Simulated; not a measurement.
# Cl4Bi2Ag2S2, PBE: a self-consistent calculation at fixed positions

Program: an electronic-structure code (development build), plane waves with its own PAW datasets. The cell matches entry 1509234 of the Crystallography Open Database, at 1.008 times its volume per atom.

## Input

Lengths are in Å, energies in eV and positions fractional. Keys for the starting density, mixing and convergence are left out.

```yaml
crystal:
  lattice:
    - [3.981573, 0.0, 0.0]
    - [1.990787, -6.874255, 0.0]
    - [0.0, 0.0, -8.847495]
  atoms:
    - { symbol: Cl, position: [0.34378, 0.31244, 0.43785] }
    - { symbol: Cl, position: [0.65622, 0.68756, 0.93785] }
    - { symbol: Cl, position: [0.65622, 0.68756, 0.56215] }
    - { symbol: Cl, position: [0.34378, 0.31244, 0.06215] }
    - { symbol: Bi, position: [0.29152, 0.41696, 0.75] }
    - { symbol: Bi, position: [0.70848, 0.58304, 0.25] }
    - { symbol: Ag, position: [0.0, 0.0, 0.5] }
    - { symbol: Ag, position: [0.0, 0.0, 0.0] }
    - { symbol: S, position: [0.91903, 0.16194, 0.75] }
    - { symbol: S, position: [0.08097, 0.83806, 0.25] }
kpoints:
  mp_grid: { grid: [5, 3, 2], shift: [0.0, 0.5, 0.0] }
magnetization:
  spin_polarized: false
scf:
  occupations: { method: gaussian, width: 0.1628 }
  lower_state_search: "off"
hamiltonian:
  pseudopotentials: { kind: paw }
  xc: pbe
basis:
  ecutwfc: 420
```

## Result

- Free energy: -46102.3765 eV per cell, -4610.2377 eV per atom (its zero depends on the PAW datasets)
- Energy extrapolated to zero smearing: -46102.3765 eV per cell
- Valence electrons: 108
- k-points at the start of the run: 16
- Spin: not polarised

Electrons near each atom are the smooth valence density's integral over a sphere (radii in Å: Cl 1.28, Bi 1.40, Ag 1.40, S 1.32). The spheres may overlap, only waves up to 11 Å⁻¹ are summed, and the values aren't ionic charges.

| Atom | Electrons |
|---|---|
| Cl 1 | 6.18 |
| Cl 2 | 6.18 |
| Cl 3 | 6.18 |
| Cl 4 | 6.18 |
| Bi 5 | 12.56 |
| Bi 6 | 12.56 |
| Ag 7 | 17.97 |
| Ag 8 | 17.97 |
| S 9 | 5.37 |
| S 10 | 5.37 |

Long-wave Fourier components of the smooth valence density, as its integral over the cell times exp(-iG·r), in electrons:

| h k l | d, Å | Re | Im |
|---|---|---|---|
| 0 1 0 | 6.874 | 8.54 | 0.00 |
| 0 1 1 | 5.428 | 11.6 | 0.00 |
| 0 1 -1 | 5.428 | -11.6 | 0.00 |
| 0 0 2 | 4.424 | 16.2 | 0.00 |
| 1 1 0 | 3.824 | 20.3 | 0.00 |
| 1 0 0 | 3.824 | 20.3 | 0.00 |
| 0 1 2 | 3.720 | 36.6 | 0.00 |
| 0 1 -2 | 3.720 | 36.6 | 0.00 |
| 1 0 1 | 3.510 | 8.81 | 0.00 |
| 1 0 -1 | 3.510 | -8.81 | 0.00 |
| 1 1 1 | 3.510 | -8.81 | 0.00 |
| 1 1 -1 | 3.510 | 8.81 | 0.00 |
| 0 2 0 | 3.437 | 21.8 | 0.00 |
| 0 2 1 | 3.204 | -5.13 | 0.00 |

This state isn't known to be the ground state.
